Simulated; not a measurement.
# Na2As4Pt2K4, r2SCAN: a self-consistent calculation at fixed positions

Program: an electronic-structure code (development build), plane waves with its own PAW datasets. The cell is a known structure type with other elements put in, then strained and with its atoms displaced. It was generated, and needn't be a real material.

## Input

Lengths are in Å, energies in eV and positions fractional. Keys for the starting density, mixing and convergence are left out.

```yaml
crystal:
  lattice:
    - [-0.0022, 0.006141, 6.863953]
    - [6.807798, 0.018305, -0.002196]
    - [3.425665, 7.646795, -3.426154]
  atoms:
    - { symbol: Na, position: [0.243294, 0.999403, 0.991785] }
    - { symbol: Na, position: [0.756607, 0.979331, 0.022751] }
    - { symbol: As, position: [0.601009, 0.614191, 0.204178] }
    - { symbol: As, position: [0.393838, 0.392083, 0.802391] }
    - { symbol: As, position: [0.909462, 0.841553, 0.786016] }
    - { symbol: As, position: [0.075256, 0.168174, 0.200925] }
    - { symbol: Pt, position: [0.753955, 0.471972, 0.000866] }
    - { symbol: Pt, position: [0.229229, 0.502191, 0.990339] }
    - { symbol: K, position: [0.83853, 0.414319, 0.641262] }
    - { symbol: K, position: [0.18984, 0.585017, 0.356932] }
    - { symbol: K, position: [0.648253, 0.066643, 0.359152] }
    - { symbol: K, position: [0.304632, 0.951244, 0.632782] }
kpoints:
  mp_grid: { grid: [3, 3, 3], shift: [0.5, 0.0, 0.0] }
magnetization:
  spin_polarized: false
scf:
  occupations: { method: fermi_dirac }
  lower_state_search: "off"
hamiltonian:
  pseudopotentials: { kind: paw }
  xc: r2scan
basis:
  ecutwfc: 500
```

## Result

- Free energy: -53682.8558 eV per cell, -4473.5713 eV per atom (its zero depends on the PAW datasets)
- Energy extrapolated to zero smearing: -53682.7306 eV per cell
- Valence electrons: 150
- k-points at the start of the run: 14
- Spin: not polarised

Electrons near each atom are the smooth valence density's integral over a sphere (radii in Å: Na 1.40, As 1.40, Pt 1.40, K 1.40). The spheres may overlap, only waves up to 11 Å⁻¹ are summed, and the values aren't ionic charges.

| Atom | Electrons |
|---|---|
| Na 1 | 8.31 |
| Na 2 | 8.32 |
| As 3 | 13.86 |
| As 4 | 13.91 |
| As 5 | 13.88 |
| As 6 | 13.94 |
| Pt 7 | 16.72 |
| Pt 8 | 16.69 |
| K 9 | 7.83 |
| K 10 | 7.83 |
| K 11 | 7.84 |
| K 12 | 7.83 |

Long-wave Fourier components of the smooth valence density, as its integral over the cell times exp(-iG·r), in electrons:

| h k l | d, Å | Re | Im |
|---|---|---|---|
| 0 0 1 | 7.641 | 45.6 | -0.05 |
| 1 0 0 | 6.266 | 4.85 | -0.67 |
| 1 0 -1 | 6.257 | -1.66 | -2.03 |
| 0 1 1 | 6.231 | -22.9 | -3.16 |
| 0 1 0 | 6.206 | -21.0 | -2.28 |
| 1 -1 -1 | 4.835 | -1.98 | 0.24 |
| 1 1 0 | 4.832 | 5.64 | -0.23 |
| 1 0 1 | 4.094 | 6.92 | 2.76 |
| 1 1 1 | 4.093 | -23.2 | -0.43 |
| 1 -1 -2 | 4.090 | -29.9 | -0.67 |
| 0 1 2 | 4.089 | -10.3 | -6.69 |
| 1 0 -2 | 4.087 | -6.91 | 2.93 |
| 1 -1 0 | 4.081 | 21.8 | 1.57 |
| 1 1 -1 | 4.074 | 27.9 | 0.22 |

This state isn't known to be the ground state.
